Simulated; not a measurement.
# Cu2Se2, B3LYP: a self-consistent calculation at fixed positions

Program: an electronic-structure code (development build), plane waves with its own PAW datasets. The cell is a known structure type with other elements put in, at an estimated volume. It was generated, and needn't be a real material.

## Input

Lengths are in Å, energies in eV and positions fractional. Keys for the starting density, mixing and convergence are left out.

```yaml
crystal:
  lattice:
    - [3.81428565, 0.0, 0.0]
    - [-1.90714233, 3.30327159, 0.0]
    - [0.0, 0.0, 6.25385997]
  atoms:
    - { symbol: Cu, position: [0.33333, 0.66667, 0.0], spin: 0.7 }
    - { symbol: Cu, position: [0.66666, 0.33333, 0.5], spin: -0.7 }
    - { symbol: Se, position: [0.33333, 0.66667, 0.385] }
    - { symbol: Se, position: [0.66666, 0.33333, 0.885] }
  symmetry: { detect: false, time_reversal: true }
kpoints:
  mp_grid: { grid: [2, 2, 1], shift: [0, 0, 0] }
magnetization:
  spin_polarized: true
scf:
  occupations: { method: gaussian, width: 0.0226 }
hamiltonian:
  pseudopotentials: { kind: paw }
  xc: b3lyp
basis:
  ecutwfc: 420
```

## Result

The hybrid ran on the mesh above. Its free energy and density were then corrected to a 5×5×3 mesh, by adding the change that a BLYP run showed between the two meshes.

- Free energy: -24223.2683 eV per cell, -6055.8171 eV per atom (its zero depends on the PAW datasets)
- Valence electrons: 70
- k-points at the start of the run: 4
- Spin: collinear
- Total spin moment of the cell: about 0.0 μB

Electrons near each atom are the smooth valence density's integral over a sphere (radii in Å: Cu 1.40, Se 1.40). The spheres may overlap, only waves up to 11 Å⁻¹ are summed, and the values aren't ionic charges. The spin moments are the program's own, from other spheres that don't overlap.

| Atom | Electrons | Spin moment, μB |
|---|---|---|
| Cu 1 | 18.82 | -0.09 |
| Cu 2 | 18.82 | -0.09 |
| Se 3 | 15.15 | -0.09 |
| Se 4 | 15.15 | -0.09 |

Long-wave Fourier components of the smooth valence density, as its integral over the cell times exp(-iG·r), in electrons:

| h k l | d, Å | Re | Im |
|---|---|---|---|
| 0 1 0 | 3.303 | -26.7 | 0.00 |
| 1 0 0 | 3.303 | -26.7 | 0.00 |
| 1 -1 0 | 3.303 | -26.7 | 0.00 |
| 0 0 2 | 3.127 | 32.5 | 22.1 |
| 0 1 1 | 2.921 | 12.2 | 11.1 |
| 0 1 -1 | 2.921 | -12.2 | 11.1 |
| 1 0 1 | 2.921 | -12.2 | -11.1 |
| 1 0 -1 | 2.921 | 12.2 | -11.1 |
| 1 -1 1 | 2.921 | 12.2 | 11.1 |
| 1 -1 -1 | 2.921 | -12.2 | 11.1 |
| 0 1 2 | 2.271 | -13.6 | -8.72 |
| 0 1 -2 | 2.271 | -13.6 | 8.72 |
| 1 0 2 | 2.271 | -13.6 | -8.72 |
| 1 0 -2 | 2.271 | -13.6 | 8.72 |

This state isn't known to be the ground state.
